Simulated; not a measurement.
# Sb2RbZnMn2, r2SCAN: a self-consistent calculation at fixed positions

Program: an electronic-structure code (development build), plane waves with its own PAW datasets. The cell is a crystal's, with a point defect. It was generated, and needn't be a real material.

## Input

Lengths are in Å, energies in eV and positions fractional. Keys for the starting density, mixing and convergence are left out.

```yaml
crystal:
  lattice:
    - [4.511366, 0.0172, 0.060109]
    - [0.0172, 4.413611, 0.021964]
    - [0.107499, 0.03928, 8.080671]
  atoms:
    - { symbol: Sb, position: [0.022602, 0.499973, 0.172931] }
    - { symbol: Sb, position: [0.389303, 0.993536, 0.768725] }
    - { symbol: Rb, position: [0.966819, 0.560602, 0.605338] }
    - { symbol: Zn, position: [0.531728, 0.036702, 0.39018] }
    - { symbol: Mn, position: [0.067685, 0.978582, 0.995138] }
    - { symbol: Mn, position: [0.508875, 0.48093, 0.007551] }
kpoints:
  mp_grid: { grid: [4, 4, 3], shift: [0.0, 0.0, 0.0] }
magnetization:
  spin_polarized: false
scf:
  occupations: { method: gaussian, width: 0.0702 }
  lower_state_search: "off"
hamiltonian:
  pseudopotentials: { kind: paw }
  xc: r2scan
basis:
  ecutwfc: 500
```

## Result

- Free energy: -27403.9205 eV per cell, -4567.3201 eV per atom (its zero depends on the PAW datasets)
- Energy extrapolated to zero smearing: -27403.9077 eV per cell
- Valence electrons: 81
- k-points at the start of the run: 26
- Spin: not polarised

Electrons near each atom are the smooth valence density's integral over a sphere (radii in Å: Sb 1.40, Rb 1.40, Zn 1.40, Mn 1.40). The spheres may overlap, only waves up to 11 Å⁻¹ are summed, and the values aren't ionic charges.

| Atom | Electrons |
|---|---|
| Sb 1 | 13.24 |
| Sb 2 | 13.26 |
| Rb 3 | 7.53 |
| Zn 4 | 10.88 |
| Mn 5 | 14.44 |
| Mn 6 | 14.14 |

Long-wave Fourier components of the smooth valence density, as its integral over the cell times exp(-iG·r), in electrons:

| h k l | d, Å | Re | Im |
|---|---|---|---|
| 0 0 1 | 8.078 | 21.5 | -1.09 |
| 1 0 0 | 4.510 | -2.39 | -10.3 |
| 0 1 0 | 4.413 | 4.12 | 0.62 |
| 0 0 2 | 4.039 | 10.4 | -2.74 |
| 1 0 1 | 3.983 | 12.2 | -15.8 |
| 1 0 -1 | 3.894 | -0.19 | -0.76 |
| 0 1 1 | 3.889 | -10.1 | 12.3 |
| 0 1 -1 | 3.857 | -3.72 | -11.6 |
| 1 1 0 | 3.166 | -7.45 | -2.96 |
| 1 -1 0 | 3.143 | -9.30 | -14.6 |
| 1 0 2 | 3.049 | 0.01 | -16.5 |
| 0 1 2 | 2.994 | 0.19 | 22.6 |
| 1 1 1 | 2.974 | 33.4 | -2.24 |
| 1 0 -2 | 2.970 | 0.30 | 22.0 |

This state isn't known to be the ground state.
